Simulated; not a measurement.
# Mn2Sb2, PBE: a self-consistent calculation at fixed positions

Program: an electronic-structure code (development build), plane waves with its own PAW datasets. The cell is strained, with displaced atoms. It was generated, and needn't be a real material.

## Input

Lengths are in Å, energies in eV and positions fractional. Keys for the starting density, mixing and convergence are left out.

```yaml
crystal:
  lattice:
    - [4.112768, -0.001313, -0.00655]
    - [-2.057521, 3.554212, 0.002086]
    - [-0.009123, -0.001912, 5.742286]
  atoms:
    - { symbol: Mn, position: [0.970871, 0.015066, 0.009486] }
    - { symbol: Mn, position: [0.027616, 0.0186, 0.505281] }
    - { symbol: Sb, position: [0.297267, 0.599685, 0.253967] }
    - { symbol: Sb, position: [0.615641, 0.330483, 0.753353] }
kpoints:
  mp_grid: { grid: [5, 5, 3], shift: [0.5, 0.5, 0.0] }
magnetization:
  spin_polarized: false
scf:
  occupations: { method: fermi_dirac, width: 0.0418 }
  lower_state_search: "off"
hamiltonian:
  pseudopotentials: { kind: paw }
  xc: pbe
basis:
  ecutwfc: 420
```

## Result

- Free energy: -20764.4590 eV per cell, -5191.1148 eV per atom (its zero depends on the PAW datasets)
- Energy extrapolated to zero smearing: -20764.4293 eV per cell
- Valence electrons: 60
- k-points at the start of the run: 38
- Spin: not polarised

Electrons near each atom are the smooth valence density's integral over a sphere (radii in Å: Mn 1.40, Sb 1.40). The spheres may overlap, only waves up to 11 Å⁻¹ are summed, and the values aren't ionic charges.

| Atom | Electrons |
|---|---|
| Mn 1 | 14.41 |
| Mn 2 | 14.45 |
| Sb 3 | 13.17 |
| Sb 4 | 13.13 |

Long-wave Fourier components of the smooth valence density, as its integral over the cell times exp(-iG·r), in electrons:

| h k l | d, Å | Re | Im |
|---|---|---|---|
| 0 0 1 | 5.742 | -0.07 | -0.36 |
| 1 -1 0 | 3.561 | 16.9 | 2.21 |
| 1 0 0 | 3.559 | 12.0 | -2.90 |
| 0 1 0 | 3.554 | 9.70 | -5.39 |
| 1 -1 -1 | 3.029 | -17.7 | 2.44 |
| 1 0 -1 | 3.029 | 14.1 | 8.43 |
| 1 -1 1 | 3.023 | 16.9 | 3.78 |
| 0 1 -1 | 3.023 | -12.8 | -2.67 |
| 0 1 1 | 3.021 | 13.0 | 2.56 |
| 1 0 1 | 3.021 | -14.3 | -0.23 |
| 0 0 2 | 2.871 | 3.05 | -1.11 |
| 1 0 -2 | 2.238 | 23.0 | 3.75 |
| 1 -1 -2 | 2.238 | 19.7 | 3.72 |
| 0 1 -2 | 2.234 | 25.1 | 2.06 |

This state isn't known to be the ground state.
